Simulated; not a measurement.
# Cs2La2Cd2Se6, a composed functional: a self-consistent calculation at fixed positions

Program: an electronic-structure code (development build), plane waves with its own PAW datasets. The cell is a known structure type with other elements put in, then strained and with its atoms displaced. It was generated, and needn't be a real material.

## Input

Lengths are in Å, energies in eV and positions fractional. Keys for the starting density, mixing and convergence are left out.

```yaml
crystal:
  lattice:
    - [4.358578, 0.076559, 0.004391]
    - [2.041476, -7.845545, -0.052321]
    - [-0.011517, -0.079434, -11.676726]
  atoms:
    - { symbol: Cs, position: [0.749196, 0.521197, 0.734656] }
    - { symbol: Cs, position: [0.260668, 0.494294, 0.240616] }
    - { symbol: La, position: [0.965262, 0.009092, 0.500882] }
    - { symbol: La, position: [0.976892, 0.024392, 0.997419] }
    - { symbol: Cd, position: [0.430166, 0.076998, 0.766572] }
    - { symbol: Cd, position: [0.608059, 0.910436, 0.247261] }
    - { symbol: Se, position: [0.122782, 0.891834, 0.767972] }
    - { symbol: Se, position: [0.922734, 0.106809, 0.207956] }
    - { symbol: Se, position: [0.393603, 0.276196, 0.541686] }
    - { symbol: Se, position: [0.608789, 0.740189, 0.060378] }
    - { symbol: Se, position: [0.640281, 0.726454, 0.432665] }
    - { symbol: Se, position: [0.417515, 0.232287, 0.92884] }
kpoints:
  mp_grid: { grid: [4, 3, 2], shift: [0.5, 0.0, 0.5] }
magnetization:
  spin_polarized: false
scf:
  occupations: { method: fermi_dirac }
  lower_state_search: "off"
hamiltonian:
  pseudopotentials: { kind: paw }
  xc: { exchange: { b88: 0.82, rpbe: 0.18 }, correlation: pbesol }
basis:
  ecutwfc: 420
```

## Result

- Free energy: -73458.9397 eV per cell, -6121.5783 eV per atom (its zero depends on the PAW datasets)
- Energy extrapolated to zero smearing: -73458.9396 eV per cell
- Valence electrons: 176
- k-points at the start of the run: 12
- Spin: not polarised

Electrons near each atom are the smooth valence density's integral over a sphere (radii in Å: Cs 1.40, La 1.40, Cd 1.40, Se 1.40). The spheres may overlap, only waves up to 11 Å⁻¹ are summed, and the values aren't ionic charges.

| Atom | Electrons |
|---|---|
| Cs 1 | 6.69 |
| Cs 2 | 6.71 |
| La 3 | 8.09 |
| La 4 | 8.37 |
| Cd 5 | 19.12 |
| Cd 6 | 18.92 |
| Se 7 | 15.30 |
| Se 8 | 15.29 |
| Se 9 | 14.97 |
| Se 10 | 15.03 |
| Se 11 | 15.00 |
| Se 12 | 15.35 |

Long-wave Fourier components of the smooth valence density, as its integral over the cell times exp(-iG·r), in electrons:

| h k l | d, Å | Re | Im |
|---|---|---|---|
| 0 0 1 | 11.676 | 7.20 | -0.92 |
| 0 1 0 | 7.880 | 55.2 | 0.36 |
| 0 1 1 | 6.573 | 31.9 | 0.81 |
| 0 1 -1 | 6.490 | -9.04 | -4.13 |
| 0 0 2 | 5.838 | -16.5 | 2.03 |
| 0 1 2 | 4.722 | -27.4 | -2.81 |
| 0 1 -2 | 4.660 | -25.5 | -8.27 |
| 1 0 0 | 4.237 | -34.3 | 6.32 |
| 1 1 0 | 4.162 | -24.5 | 1.66 |
| 1 0 -1 | 3.990 | -33.2 | 3.06 |
| 1 0 1 | 3.977 | 33.9 | -4.32 |
| 0 2 0 | 3.940 | -7.86 | -6.02 |
| 1 1 1 | 3.923 | -2.77 | -2.06 |
| 1 1 -1 | 3.918 | 9.01 | -4.73 |

This state isn't known to be the ground state.
